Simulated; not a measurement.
# Cr2Te2Co2, PBE: a self-consistent calculation at fixed positions

Program: an electronic-structure code (development build), plane waves with its own PAW datasets. The cell is a known structure type with other elements put in, then strained and with its atoms displaced. It was generated, and needn't be a real material.

## Input

Lengths are in Å, energies in eV and positions fractional. Keys for the starting density, mixing and convergence are left out.

```yaml
crystal:
  lattice:
    - [5.256534, -0.00063, 0.199634]
    - [-0.000607, 4.86161, 0.081549]
    - [0.336704, 0.142747, 8.373114]
  atoms:
    - { symbol: Cr, position: [0.003628, 0.99855, 0.554938] }
    - { symbol: Cr, position: [0.479047, 0.504764, 0.450909] }
    - { symbol: Te, position: [0.97152, 0.987707, 0.996999] }
    - { symbol: Te, position: [0.529617, 0.509401, 0.008413] }
    - { symbol: Co, position: [0.000552, 0.515099, 0.266259] }
    - { symbol: Co, position: [0.493004, 0.97992, 0.725593] }
kpoints:
  mp_grid: { grid: [4, 4, 2], shift: [0.5, 0.5, 0.5] }
magnetization:
  spin_polarized: false
scf:
  occupations: { method: fermi_dirac }
  lower_state_search: "off"
hamiltonian:
  pseudopotentials: { kind: paw }
  xc: pbe
basis:
  ecutwfc: 420
```

## Result

- Free energy: -30952.1569 eV per cell, -5158.6928 eV per atom (its zero depends on the PAW datasets)
- Energy extrapolated to zero smearing: -30951.7364 eV per cell
- Valence electrons: 94
- k-points at the start of the run: 16
- Spin: not polarised

Electrons near each atom are the smooth valence density's integral over a sphere (radii in Å: Cr 1.40, Te 1.40, Co 1.39). The spheres may overlap, only waves up to 11 Å⁻¹ are summed, and the values aren't ionic charges.

| Atom | Electrons |
|---|---|
| Cr 1 | 12.50 |
| Cr 2 | 12.50 |
| Te 3 | 13.82 |
| Te 4 | 13.82 |
| Co 5 | 15.84 |
| Co 6 | 15.85 |

Long-wave Fourier components of the smooth valence density, as its integral over the cell times exp(-iG·r), in electrons:

| h k l | d, Å | Re | Im |
|---|---|---|---|
| 0 0 1 | 8.351 | 0.42 | -0.15 |
| 1 0 0 | 5.244 | 0.13 | 2.16 |
| 0 1 0 | 4.859 | -0.06 | 5.48 |
| 1 0 1 | 4.606 | 1.12 | -14.8 |
| 1 0 -1 | 4.293 | 0.52 | 26.7 |
| 0 1 1 | 4.263 | -0.95 | 37.1 |
| 0 0 2 | 4.175 | 13.2 | -2.88 |
| 0 1 -1 | 4.140 | -0.25 | -35.2 |
| 1 -1 0 | 3.568 | 14.5 | 0.93 |
| 1 1 0 | 3.561 | 14.2 | 0.06 |
| 1 0 2 | 3.398 | -0.10 | -0.66 |
| 1 1 1 | 3.371 | 8.22 | -0.27 |
| 1 -1 1 | 3.316 | 3.23 | -1.39 |
| 1 -1 -1 | 3.248 | 6.64 | -1.62 |

This state isn't known to be the ground state.
